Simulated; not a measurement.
# Cr2, PBE: a self-consistent calculation at fixed positions

Program: an electronic-structure code (development build), plane waves with its own PAW datasets. The cell is a known structure type with other elements put in, then strained and with its atoms displaced. It was generated, and needn't be a real material.

## Input

Lengths are in Å, energies in eV and positions fractional. Keys for the starting density, mixing and convergence are left out.

```yaml
crystal:
  lattice:
    - [1.358093, 2.402325, 0.015999]
    - [-1.402617, 2.428031, -0.026923]
    - [0.068093, -0.010006, 4.457348]
  atoms:
    - { symbol: Cr, position: [0.288919, 0.355392, 0.228761] }
    - { symbol: Cr, position: [0.705847, 0.618531, 0.732429] }
kpoints:
  mp_grid: { grid: [7, 7, 4], shift: [0.5, 0.0, 0.5] }
magnetization:
  spin_polarized: false
scf:
  occupations: { method: fermi_dirac }
  lower_state_search: "off"
hamiltonian:
  pseudopotentials: { kind: paw }
  xc: pbe
basis:
  ecutwfc: 420
```

## Result

- Free energy: -6753.9407 eV per cell, -3376.9704 eV per atom (its zero depends on the PAW datasets)
- Energy extrapolated to zero smearing: -6753.8582 eV per cell
- Valence electrons: 28
- k-points at the start of the run: 98
- Spin: not polarised

Electrons near each atom are the smooth valence density's integral over a sphere (radii in Å: Cr 1.40). The spheres may overlap, only waves up to 11 Å⁻¹ are summed, and the values aren't ionic charges.

| Atom | Electrons |
|---|---|
| Cr 1 | 13.30 |
| Cr 2 | 13.30 |

Long-wave Fourier components of the smooth valence density, as its integral over the cell times exp(-iG·r), in electrons:

| h k l | d, Å | Re | Im |
|---|---|---|---|
| 0 0 1 | 4.456 | 0.26 | 0.03 |
| 0 1 0 | 2.415 | -10.7 | -0.88 |
| 1 1 0 | 2.415 | -8.43 | -0.83 |
| 1 0 0 | 2.377 | -3.99 | -0.07 |
| 0 0 2 | 2.228 | -14.1 | -3.52 |
| 0 1 -1 | 2.150 | 10.3 | -0.41 |
| 1 1 -1 | 2.127 | -11.8 | 0.28 |
| 1 1 1 | 2.119 | 11.4 | 2.54 |
| 1 0 1 | 2.119 | -13.3 | -1.85 |
| 0 1 1 | 2.098 | -10.0 | -2.07 |
| 1 0 -1 | 2.076 | 13.0 | -1.38 |
| 0 1 -2 | 1.662 | 7.15 | -1.17 |
| 1 0 2 | 1.646 | 2.39 | 0.64 |
| 1 1 -2 | 1.641 | 5.25 | -0.77 |

This state isn't known to be the ground state.
